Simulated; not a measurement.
# Au6Ge2Sr2, r2SCAN: a self-consistent calculation at fixed positions

Program: an electronic-structure code (development build), plane waves with its own PAW datasets. The cell matches entry 4117646 of the Crystallography Open Database, at 1.027 times its volume per atom.

## Input

Lengths are in Å, energies in eV and positions fractional. Keys for the starting density, mixing and convergence are left out.

```yaml
crystal:
  lattice:
    - [6.319852, 0.0, 0.0]
    - [0.0, 6.319852, 0.0]
    - [0.0, 0.0, 5.55749]
  atoms:
    - { symbol: Au, position: [0.0, 0.5, 0.5] }
    - { symbol: Au, position: [0.0, 0.0, 0.5] }
    - { symbol: Au, position: [0.5, 0.0, 0.5] }
    - { symbol: Au, position: [0.5, 0.5, 0.5] }
    - { symbol: Au, position: [0.25, 0.25, 0.82043] }
    - { symbol: Au, position: [0.75, 0.75, 0.17957] }
    - { symbol: Ge, position: [0.25, 0.25, 0.2665] }
    - { symbol: Ge, position: [0.75, 0.75, 0.7335] }
    - { symbol: Sr, position: [0.25, 0.75, 0.0] }
    - { symbol: Sr, position: [0.75, 0.25, 0.0] }
kpoints:
  mp_grid: { grid: [3, 3, 3], shift: [0.0, 0.0, 0.0] }
magnetization:
  spin_polarized: false
scf:
  occupations: { method: fermi_dirac }
  lower_state_search: "off"
hamiltonian:
  pseudopotentials: { kind: paw }
  xc: r2scan
basis:
  ecutwfc: 500
```

## Result

- Free energy: -94702.8659 eV per cell, -9470.2866 eV per atom (its zero depends on the PAW datasets)
- Energy extrapolated to zero smearing: -94702.7875 eV per cell
- Valence electrons: 162
- k-points at the start of the run: 6
- Spin: not polarised

Electrons near each atom are the smooth valence density's integral over a sphere (radii in Å: Au 1.40, Ge 1.40, Sr 1.40). The spheres may overlap, only waves up to 11 Å⁻¹ are summed, and the values aren't ionic charges.

| Atom | Electrons |
|---|---|
| Au 1 | 17.91 |
| Au 2 | 17.91 |
| Au 3 | 17.91 |
| Au 4 | 17.91 |
| Au 5 | 17.97 |
| Au 6 | 17.97 |
| Ge 7 | 13.20 |
| Ge 8 | 13.20 |
| Sr 9 | 7.95 |
| Sr 10 | 7.95 |

Long-wave Fourier components of the smooth valence density, as its integral over the cell times exp(-iG·r), in electrons:

| h k l | d, Å | Re | Im |
|---|---|---|---|
| 0 0 1 | 5.558 | -38.9 | 0.00 |
| 1 1 0 | 4.469 | -40.2 | 0.00 |
| 1 -1 0 | 4.469 | 40.2 | 0.00 |
| 0 1 1 | 4.173 | 3.99 | 0.00 |
| 0 1 -1 | 4.173 | -3.99 | 0.00 |
| 1 0 1 | 4.173 | 3.99 | 0.00 |
| 1 0 -1 | 4.173 | -3.99 | 0.00 |
| 1 1 1 | 3.483 | 1.43 | 0.00 |
| 1 1 -1 | 3.483 | 1.43 | 0.00 |
| 1 -1 1 | 3.483 | -1.43 | 0.00 |
| 1 -1 -1 | 3.483 | -1.43 | 0.00 |
| 0 2 0 | 3.160 | -5.00 | 0.00 |
| 2 0 0 | 3.160 | -5.00 | 0.00 |
| 0 0 2 | 2.779 | 20.2 | 0.00 |

This state isn't known to be the ground state.
